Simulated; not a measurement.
# CsFe2Sb2, PBE with spin-orbit coupling: a self-consistent calculation at fixed positions

Program: an electronic-structure code (development build), plane waves with its own PAW datasets. The cell is strained, with displaced atoms. It was generated, and needn't be a real material.

## Input

Lengths are in Å, energies in eV and positions fractional. Keys for the starting density, mixing and convergence are left out.

```yaml
crystal:
  lattice:
    - [-0.036697, 4.172031, 0.034362]
    - [4.382761, -0.036697, 0.035715]
    - [2.107987, 2.005086, -7.473663]
  atoms:
    - { symbol: Cs, position: [0.969495, 0.059237, 0.970625] }
    - { symbol: Fe, position: [0.780643, 0.27865, 0.474367], spin: 4, spin_axis: [0.26284, 0.25001, -0.93188] }
    - { symbol: Fe, position: [0.24921, 0.759487, 0.530631], spin: -4, spin_axis: [0.26284, 0.25001, -0.93188] }
    - { symbol: Sb, position: [0.348976, 0.371009, 0.284222] }
    - { symbol: Sb, position: [0.641708, 0.653118, 0.743633] }
kpoints:
  mp_grid: { grid: [5, 4, 3], shift: [0.5, 0.5, 0.5] }
magnetization:
  noncollinear: true
  spin_orbit: true
scf:
  occupations: { method: fermi_dirac }
hamiltonian:
  pseudopotentials: { kind: paw_fr }
  xc: pbe
basis:
  ecutwfc: 420
```

## Result

- Free energy: -27609.1635 eV per cell, -5521.8327 eV per atom (its zero depends on the PAW datasets)
- Energy extrapolated to zero smearing: -27609.0891 eV per cell
- Valence electrons: 71
- k-points at the start of the run: 60
- Spin: spinor wavefunctions
- Total spin moment of the cell: about (0.0, 0.0, 0.0) μB

Electrons near each atom are the smooth valence density's integral over a sphere (radii in Å: Cs 1.40, Fe 1.40, Sb 1.40). The spheres may overlap, only waves up to 11 Å⁻¹ are summed, and the values aren't ionic charges. The spin moments are the program's own, under a smooth weight round each atom that overlaps its neighbours', so an atom can show some of a neighbour's spin and they needn't add up to the total.

| Atom | Electrons | Spin moment (x, y, z), μB |
|---|---|---|
| Cs 1 | 6.74 | 0.00, 0.00, 0.00 |
| Fe 2 | 15.30 | 2.65, 0.05, -0.09 |
| Fe 3 | 15.23 | -2.68, -0.05, 0.09 |
| Sb 4 | 13.22 | 0.01, 0.00, 0.00 |
| Sb 5 | 13.20 | 0.00, 0.00, 0.00 |

Long-wave Fourier components of the smooth valence density, as its integral over the cell times exp(-iG·r), in electrons:

| h k l | d, Å | Re | Im |
|---|---|---|---|
| 0 0 1 | 7.507 | -25.8 | 2.12 |
| 0 1 0 | 4.226 | -11.1 | -0.54 |
| 0 1 1 | 4.187 | -13.4 | 1.99 |
| 1 0 0 | 4.036 | -6.03 | 0.29 |
| 1 0 1 | 4.002 | -9.09 | 2.39 |
| 0 0 2 | 3.754 | 7.77 | 4.33 |
| 0 1 -1 | 3.325 | 25.0 | -2.27 |
| 0 1 2 | 3.269 | 25.2 | -4.88 |
| 1 0 -1 | 3.231 | 13.1 | 2.46 |
| 1 0 2 | 3.178 | 11.4 | 0.38 |
| 1 -1 0 | 3.048 | -2.33 | 2.95 |
| 1 1 1 | 2.995 | -1.56 | 2.81 |
| 1 -1 -1 | 2.824 | 21.2 | 1.34 |
| 1 -1 1 | 2.824 | 22.1 | 1.96 |

This state isn't known to be the ground state.
